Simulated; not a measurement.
# CdO2Hg, a composed functional: a self-consistent calculation at fixed positions

Program: an electronic-structure code (development build), plane waves with its own PAW datasets. The cell is a crystal's, with a point defect. It was generated, and needn't be a real material.

## Input

Lengths are in Å, energies in eV and positions fractional. Keys for the starting density, mixing and convergence are left out.

```yaml
crystal:
  lattice:
    - [2.912099, 1.713256, 0.049853]
    - [2.908727, -1.707459, 0.022206]
    - [0.055417, -0.046923, -5.994884]
  atoms:
    - { symbol: Cd, position: [0.01702, 0.009069, 0.007055] }
    - { symbol: O, position: [0.512232, 0.520548, 0.525336] }
    - { symbol: Hg, position: [0.314652, 0.334813, 0.187862] }
    - { symbol: O, position: [0.646726, 0.642574, 0.793368] }
kpoints:
  mp_grid: { grid: [6, 6, 3], shift: [0.0, 0.0, 0.0] }
magnetization:
  spin_polarized: false
scf:
  occupations: { method: tetrahedron }
  lower_state_search: "off"
hamiltonian:
  pseudopotentials: { kind: paw }
  xc:
    exchange: { pbe: { weight: 1.0, kappa: 0.645, mu: 0.2248 } }
    correlation: lyp
basis:
  ecutwfc: 420
```

## Result

- Free energy: -23175.3492 eV per cell, -5793.8373 eV per atom (its zero depends on the PAW datasets)
- Valence electrons: 52
- k-points at the start of the run: 56
- Spin: not polarised

Electrons near each atom are the smooth valence density's integral over a sphere (radii in Å: Cd 1.40, O 0.95, Hg 1.40). The spheres may overlap, only waves up to 11 Å⁻¹ are summed, and the values aren't ionic charges.

| Atom | Electrons |
|---|---|
| Cd 1 | 19.86 |
| O 2 | 5.32 |
| Hg 3 | 19.38 |
| O 4 | 5.43 |

Long-wave Fourier components of the smooth valence density, as its integral over the cell times exp(-iG·r), in electrons:

| h k l | d, Å | Re | Im |
|---|---|---|---|
| 0 0 1 | 5.995 | 20.3 | -10.6 |
| 0 0 2 | 2.997 | 5.15 | -9.27 |
| 1 0 0 | 2.952 | 1.53 | -8.98 |
| 0 1 0 | 2.946 | 0.12 | -7.43 |
| 1 1 0 | 2.911 | 8.86 | 2.67 |
| 1 0 -1 | 2.664 | 26.4 | -5.29 |
| 0 1 1 | 2.657 | 1.26 | -2.42 |
| 1 0 1 | 2.632 | 1.10 | -4.12 |
| 0 1 -1 | 2.632 | 24.9 | -5.67 |
| 1 1 -1 | 2.622 | -6.34 | -3.88 |
| 1 1 1 | 2.615 | 17.2 | 6.18 |
| 1 0 -2 | 2.119 | 17.8 | 1.21 |
| 0 1 2 | 2.114 | 5.04 | 4.80 |
| 1 1 -2 | 2.091 | 10.4 | -5.69 |

This state isn't known to be the ground state.
